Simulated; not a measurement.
# H2Ni2, PBE: a self-consistent calculation at fixed positions

Program: an electronic-structure code (development build), plane waves with its own PAW datasets. The cell is a known structure type with other elements put in, then strained and with its atoms displaced. It was generated, and needn't be a real material.

## Input

Lengths are in Å, energies in eV and positions fractional. Keys for the starting density, mixing and convergence are left out.

```yaml
crystal:
  lattice:
    - [3.495253, -0.00816, 0.016133]
    - [-0.00816, 3.469492, 0.010159]
    - [0.013312, 0.008383, 2.873888]
  atoms:
    - { symbol: H, position: [0.985172, 0.491064, 0.492493] }
    - { symbol: H, position: [0.543303, 0.008253, 0.526366] }
    - { symbol: Ni, position: [0.507377, 0.500888, 0.959477] }
    - { symbol: Ni, position: [0.976513, 0.045674, 0.052595] }
kpoints:
  mp_grid: { grid: [5, 5, 6], shift: [0.0, 0.0, 0.0] }
magnetization:
  spin_polarized: false
scf:
  occupations: { method: fermi_dirac }
  lower_state_search: "off"
hamiltonian:
  pseudopotentials: { kind: paw }
  xc: pbe
basis:
  ecutwfc: 420
```

## Result

- Free energy: -11708.8957 eV per cell, -2927.2239 eV per atom (its zero depends on the PAW datasets)
- Energy extrapolated to zero smearing: -11708.8442 eV per cell
- Valence electrons: 38
- k-points at the start of the run: 76
- Spin: not polarised

Electrons near each atom are the smooth valence density's integral over a sphere (radii in Å: H 0.66, Ni 1.38). The spheres may overlap, only waves up to 11 Å⁻¹ are summed, and the values aren't ionic charges.

| Atom | Electrons |
|---|---|
| H 1 | 0.52 |
| H 2 | 0.52 |
| Ni 3 | 17.42 |
| Ni 4 | 17.45 |

Long-wave Fourier components of the smooth valence density, as its integral over the cell times exp(-iG·r), in electrons:

| h k l | d, Å | Re | Im |
|---|---|---|---|
| 1 0 0 | 3.495 | -0.12 | 3.08 |
| 0 1 0 | 3.469 | -0.60 | -4.12 |
| 0 0 1 | 2.874 | 24.3 | -0.90 |
| 1 -1 0 | 2.468 | 22.2 | 4.75 |
| 1 1 0 | 2.457 | 23.2 | -2.24 |
| 1 0 1 | 2.230 | 0.02 | -4.66 |
| 0 1 1 | 2.220 | -1.75 | -9.26 |
| 1 0 -1 | 2.210 | -0.77 | 8.53 |
| 0 1 -1 | 2.207 | 0.37 | 3.33 |
| 1 1 1 | 1.877 | 19.2 | -2.59 |
| 1 -1 1 | 1.875 | 20.2 | 3.04 |
| 1 -1 -1 | 1.870 | 17.3 | 3.95 |
| 1 1 -1 | 1.857 | 19.7 | -1.12 |
| 2 0 0 | 1.748 | 18.6 | 1.75 |

This state isn't known to be the ground state.
